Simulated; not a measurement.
# GaTa3ScSe8, PBE: a self-consistent calculation at fixed positions

Program: an electronic-structure code (development build), plane waves with its own PAW datasets. The cell is a crystal's, with a point defect. It was generated, and needn't be a real material.

## Input

Lengths are in Å, energies in eV and positions fractional. Keys for the starting density, mixing and convergence are left out.

```yaml
crystal:
  lattice:
    - [-0.000872, 5.244005, 5.2456]
    - [5.252935, 0.008086, 5.236642]
    - [5.276062, 5.258173, -0.015041]
  atoms:
    - { symbol: Ga, position: [6.2e-05, 0.001806, 0.997014] }
    - { symbol: Ta, position: [0.604511, 0.608723, 0.600443] }
    - { symbol: Ta, position: [0.189922, 0.597154, 0.604415] }
    - { symbol: Ta, position: [0.605135, 0.60385, 0.19663] }
    - { symbol: Sc, position: [0.601124, 0.192111, 0.611803] }
    - { symbol: Se, position: [0.362717, 0.362375, 0.362643] }
    - { symbol: Se, position: [0.91059, 0.358506, 0.365221] }
    - { symbol: Se, position: [0.364566, 0.366849, 0.915418] }
    - { symbol: Se, position: [0.356265, 0.906288, 0.372169] }
    - { symbol: Se, position: [0.864416, 0.86058, 0.868707] }
    - { symbol: Se, position: [0.404574, 0.862036, 0.8651] }
    - { symbol: Se, position: [0.871076, 0.868988, 0.402663] }
    - { symbol: Se, position: [0.861209, 0.411963, 0.862606] }
kpoints:
  mp_grid: { grid: [3, 3, 3], shift: [0.0, 0.0, 0.5] }
magnetization:
  spin_polarized: false
scf:
  occupations: { method: fermi_dirac }
  lower_state_search: "off"
hamiltonian:
  pseudopotentials: { kind: paw }
  xc: pbe
basis:
  ecutwfc: 420
```

## Result

- Free energy: -79479.5019 eV per cell, -6113.8078 eV per atom (its zero depends on the PAW datasets)
- Energy extrapolated to zero smearing: -79479.4073 eV per cell
- Valence electrons: 191
- k-points at the start of the run: 14
- Spin: not polarised

Electrons near each atom are the smooth valence density's integral over a sphere (radii in Å: Ga 1.40, Ta 1.40, Sc 1.40, Se 1.40). The spheres may overlap, only waves up to 11 Å⁻¹ are summed, and the values aren't ionic charges.

| Atom | Electrons |
|---|---|
| Ga 1 | 12.04 |
| Ta 2 | 11.15 |
| Ta 3 | 11.16 |
| Ta 4 | 11.16 |
| Sc 5 | 9.77 |
| Se 6 | 15.14 |
| Se 7 | 15.17 |
| Se 8 | 15.14 |
| Se 9 | 15.21 |
| Se 10 | 15.11 |
| Se 11 | 15.11 |
| Se 12 | 15.10 |
| Se 13 | 15.11 |

Long-wave Fourier components of the smooth valence density, as its integral over the cell times exp(-iG·r), in electrons:

| h k l | d, Å | Re | Im |
|---|---|---|---|
| 0 0 1 | 6.086 | -8.83 | 8.17 |
| 1 0 0 | 6.064 | -7.78 | 7.39 |
| 1 1 1 | 6.063 | -8.52 | -7.19 |
| 0 1 0 | 6.051 | -10.8 | 10.7 |
| 0 1 1 | 5.265 | 5.47 | -1.15 |
| 1 1 0 | 5.249 | 7.86 | -1.44 |
| 1 0 1 | 5.247 | 5.79 | 1.24 |
| 1 0 -1 | 3.726 | 13.4 | 1.69 |
| 1 1 2 | 3.724 | 14.4 | 1.75 |
| 0 1 -1 | 3.713 | 14.4 | 0.23 |
| 1 -1 0 | 3.709 | 15.3 | -0.04 |
| 2 1 1 | 3.709 | 13.0 | -2.58 |
| 1 2 1 | 3.709 | 14.7 | -0.94 |
| 0 1 2 | 3.181 | 15.1 | 10.7 |

This state isn't known to be the ground state.
